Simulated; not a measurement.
# SnTb2S4Ba, r2SCAN: a self-consistent calculation at fixed positions

Program: an electronic-structure code (development build), plane waves with its own PAW datasets. The cell is a known structure type with other elements put in, then strained and with its atoms displaced. It was generated, and needn't be a real material.

## Input

Lengths are in Å, energies in eV and positions fractional. Keys for the starting density, mixing and convergence are left out.

```yaml
crystal:
  lattice:
    - [-3.697302, 3.885149, 4.274521]
    - [3.587508, -3.748519, 4.064644]
    - [3.464894, 3.516111, -4.158154]
  atoms:
    - { symbol: Sn, position: [0.510426, 0.522023, 0.020403] }
    - { symbol: Tb, position: [0.730881, 0.233272, 0.469791] }
    - { symbol: Tb, position: [0.229181, 0.731088, 0.496291] }
    - { symbol: S, position: [0.514804, 0.535014, 0.369174] }
    - { symbol: S, position: [0.461126, 0.832725, 0.008937] }
    - { symbol: S, position: [0.157129, 0.14867, 0.609557] }
    - { symbol: S, position: [0.832453, 0.493377, 0.981362] }
    - { symbol: Ba, position: [0.988813, 0.001649, 0.99116] }
kpoints:
  mp_grid: { grid: [3, 4, 4], shift: [0.0, 0.0, 0.0] }
magnetization:
  spin_polarized: false
scf:
  occupations: { method: fermi_dirac }
  lower_state_search: standard
hamiltonian:
  pseudopotentials: { kind: paw }
  xc: r2scan
basis:
  ecutwfc: 500
```

## Result

- Free energy: -35538.1901 eV per cell, -4442.2738 eV per atom (its zero depends on the PAW datasets)
- Energy extrapolated to zero smearing: -35537.9540 eV per cell
- Valence electrons: 86
- k-points at the start of the run: 26
- Spin: not polarised

Electrons near each atom are the smooth valence density's integral over a sphere (radii in Å: Sn 1.40, Tb 1.40, S 1.32, Ba 1.40). The spheres may overlap, only waves up to 11 Å⁻¹ are summed, and the values aren't ionic charges.

| Atom | Electrons |
|---|---|
| Sn 1 | 12.79 |
| Tb 2 | 16.90 |
| Tb 3 | 16.85 |
| S 4 | 5.56 |
| S 5 | 5.68 |
| S 6 | 5.41 |
| S 7 | 5.48 |
| Ba 8 | 7.35 |

Long-wave Fourier components of the smooth valence density, as its integral over the cell times exp(-iG·r), in electrons:

| h k l | d, Å | Re | Im |
|---|---|---|---|
| 1 0 0 | 5.615 | -8.75 | 0.71 |
| 1 0 -1 | 5.445 | -10.8 | -0.60 |
| 0 1 -1 | 5.445 | -6.58 | 1.38 |
| 0 1 0 | 5.313 | -8.95 | 2.57 |
| 1 -1 0 | 5.266 | -9.92 | 0.65 |
| 0 0 1 | 4.941 | -10.8 | -4.47 |
| 1 1 -1 | 4.167 | -18.6 | -4.19 |
| 1 -1 1 | 3.693 | 32.1 | 2.37 |
| 1 -1 -1 | 3.520 | 29.2 | -0.67 |
| 2 0 -1 | 3.334 | 36.3 | 14.2 |
| 0 2 -1 | 3.205 | 35.6 | 9.34 |
| 1 1 0 | 3.191 | 35.3 | -5.03 |
| 1 1 -2 | 3.181 | 35.0 | -8.68 |
| 2 -1 0 | 3.160 | -2.43 | -6.40 |

This state isn't known to be the ground state.
